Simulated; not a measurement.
# Li2Co2O8, r2SCAN: a self-consistent calculation at fixed positions

Program: an electronic-structure code (development build), plane waves with its own PAW datasets. The cell is a known structure type with other elements put in, then strained and with its atoms displaced. It was generated, and needn't be a real material.

## Input

Lengths are in Å, energies in eV and positions fractional. Keys for the starting density, mixing and convergence are left out.

```yaml
crystal:
  lattice:
    - [5.075753, 0.008301, 0.052057]
    - [0.007105, 4.226903, 0.044852]
    - [-2.065142, 0.045281, 4.704894]
  atoms:
    - { symbol: Li, position: [0.500715, 0.503579, 0.994074] }
    - { symbol: Li, position: [0.49963, 0.992353, 0.499862] }
    - { symbol: Co, position: [0.996223, 0.997847, 0.996039] }
    - { symbol: Co, position: [0.987558, 0.498683, 0.500983] }
    - { symbol: O, position: [0.856255, 0.797339, 0.660986] }
    - { symbol: O, position: [0.151368, 0.308998, 0.833988] }
    - { symbol: O, position: [0.151092, 0.203516, 0.341412] }
    - { symbol: O, position: [0.859689, 0.705536, 0.169506] }
    - { symbol: O, position: [0.326171, 0.68433, 0.625109] }
    - { symbol: O, position: [0.672669, 0.18773, 0.877595] }
    - { symbol: O, position: [0.671678, 0.307339, 0.369609] }
    - { symbol: O, position: [0.327694, 0.812935, 0.11858] }
kpoints:
  mp_grid: { grid: [4, 4, 4], shift: [0.5, 0.5, 0.0] }
magnetization:
  spin_polarized: false
scf:
  occupations: { method: fermi_dirac }
  lower_state_search: "off"
hamiltonian:
  pseudopotentials: { kind: paw }
  xc: r2scan
basis:
  ecutwfc: 500
```

## Result

- Free energy: -15206.9831 eV per cell, -1267.2486 eV per atom (its zero depends on the PAW datasets)
- Energy extrapolated to zero smearing: -15206.7743 eV per cell
- Valence electrons: 88
- k-points at the start of the run: 32
- Spin: not polarised

Electrons near each atom are the smooth valence density's integral over a sphere (radii in Å: Li 1.40, Co 1.39, O 0.95). The spheres may overlap, only waves up to 11 Å⁻¹ are summed, and the values aren't ionic charges.

| Atom | Electrons |
|---|---|
| Li 1 | 5.08 |
| Li 2 | 4.96 |
| Co 3 | 19.12 |
| Co 4 | 19.44 |
| O 5 | 5.65 |
| O 6 | 5.62 |
| O 7 | 5.57 |
| O 8 | 5.64 |
| O 9 | 5.51 |
| O 10 | 5.55 |
| O 11 | 5.55 |
| O 12 | 5.53 |

Long-wave Fourier components of the smooth valence density, as its integral over the cell times exp(-iG·r), in electrons:

| h k l | d, Å | Re | Im |
|---|---|---|---|
| 0 0 1 | 4.725 | -0.12 | 0.50 |
| 1 0 0 | 4.668 | 27.1 | 1.08 |
| 1 0 -1 | 4.261 | -0.79 | -1.06 |
| 0 1 0 | 4.226 | -0.23 | 0.28 |
| 0 1 1 | 3.183 | 23.2 | 0.05 |
| 1 1 0 | 3.151 | 0.88 | 0.33 |
| 0 1 -1 | 3.118 | 23.3 | 0.52 |
| 1 -1 0 | 3.116 | -1.17 | -0.64 |
| 1 -1 -1 | 3.013 | 32.0 | 0.67 |
| 1 1 -1 | 2.988 | 32.5 | 1.31 |
| 1 0 1 | 2.814 | 0.07 | -0.35 |
| 1 0 -2 | 2.550 | 17.2 | 0.69 |
| 2 0 -1 | 2.523 | 0.17 | -1.42 |
| 1 1 1 | 2.364 | 15.8 | 1.64 |

This state isn't known to be the ground state.
